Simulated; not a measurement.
# PbSnNa2Se4, r2SCAN: a self-consistent calculation at fixed positions

Program: an electronic-structure code (development build), plane waves with its own PAW datasets. The cell is a known structure type with other elements put in, then strained and with its atoms displaced. It was generated, and needn't be a real material.

## Input

Lengths are in Å, energies in eV and positions fractional. Keys for the starting density, mixing and convergence are left out.

```yaml
crystal:
  lattice:
    - [4.838442, 4.971446, 0.021593]
    - [4.821718, -4.954969, -0.020741]
    - [4.83704, -0.01276, -4.970142]
  atoms:
    - { symbol: Pb, position: [0.040162, 0.004852, 0.50982] }
    - { symbol: Sn, position: [0.283801, 0.756252, 0.937262] }
    - { symbol: Na, position: [0.816652, 0.204987, 0.006837] }
    - { symbol: Na, position: [0.490454, 0.455484, 0.506082] }
    - { symbol: Se, position: [0.655061, 0.869022, 0.941194] }
    - { symbol: Se, position: [0.067875, 0.364613, 0.047809] }
    - { symbol: Se, position: [0.351755, 0.102784, 0.57448] }
    - { symbol: Se, position: [0.85631, 0.636526, 0.508298] }
kpoints:
  mp_grid: { grid: [3, 3, 4], shift: [0.5, 0.5, 0.0] }
magnetization:
  spin_polarized: false
scf:
  occupations: { method: fermi_dirac, width: 0.0194 }
  lower_state_search: "off"
hamiltonian:
  pseudopotentials: { kind: paw }
  xc: r2scan
basis:
  ecutwfc: 500
```

## Result

- Free energy: -42851.4135 eV per cell, -5356.4267 eV per atom (its zero depends on the PAW datasets)
- Energy extrapolated to zero smearing: -42851.4134 eV per cell
- Valence electrons: 110
- k-points at the start of the run: 19
- Spin: not polarised

Electrons near each atom are the smooth valence density's integral over a sphere (radii in Å: Pb 1.40, Sn 1.40, Na 1.40, Se 1.40). The spheres may overlap, only waves up to 11 Å⁻¹ are summed, and the values aren't ionic charges.

| Atom | Electrons |
|---|---|
| Pb 1 | 12.14 |
| Sn 2 | 12.25 |
| Na 3 | 8.45 |
| Na 4 | 8.43 |
| Se 5 | 15.10 |
| Se 6 | 15.11 |
| Se 7 | 15.41 |
| Se 8 | 14.91 |

Long-wave Fourier components of the smooth valence density, as its integral over the cell times exp(-iG·r), in electrons:

| h k l | d, Å | Re | Im |
|---|---|---|---|
| 1 0 0 | 5.701 | 9.23 | -1.56 |
| 0 1 1 | 5.693 | -10.0 | 13.3 |
| 1 0 1 | 5.674 | 5.04 | -6.40 |
| 0 1 0 | 5.656 | 8.58 | 3.31 |
| 0 0 1 | 4.970 | -0.66 | 12.7 |
| 1 -1 0 | 4.963 | 3.04 | 2.02 |
| 1 1 1 | 4.830 | 1.08 | -5.83 |
| 1 -1 -1 | 3.527 | -37.1 | 54.2 |
| 1 -1 1 | 3.497 | -26.9 | 53.3 |
| 2 0 1 | 3.467 | -22.9 | -36.6 |
| 1 1 2 | 3.466 | -13.8 | 4.92 |
| 1 1 0 | 3.462 | -15.7 | -10.3 |
| 0 2 1 | 3.456 | -27.7 | 37.2 |
| 0 1 2 | 2.996 | -20.2 | 3.17 |

This state isn't known to be the ground state.
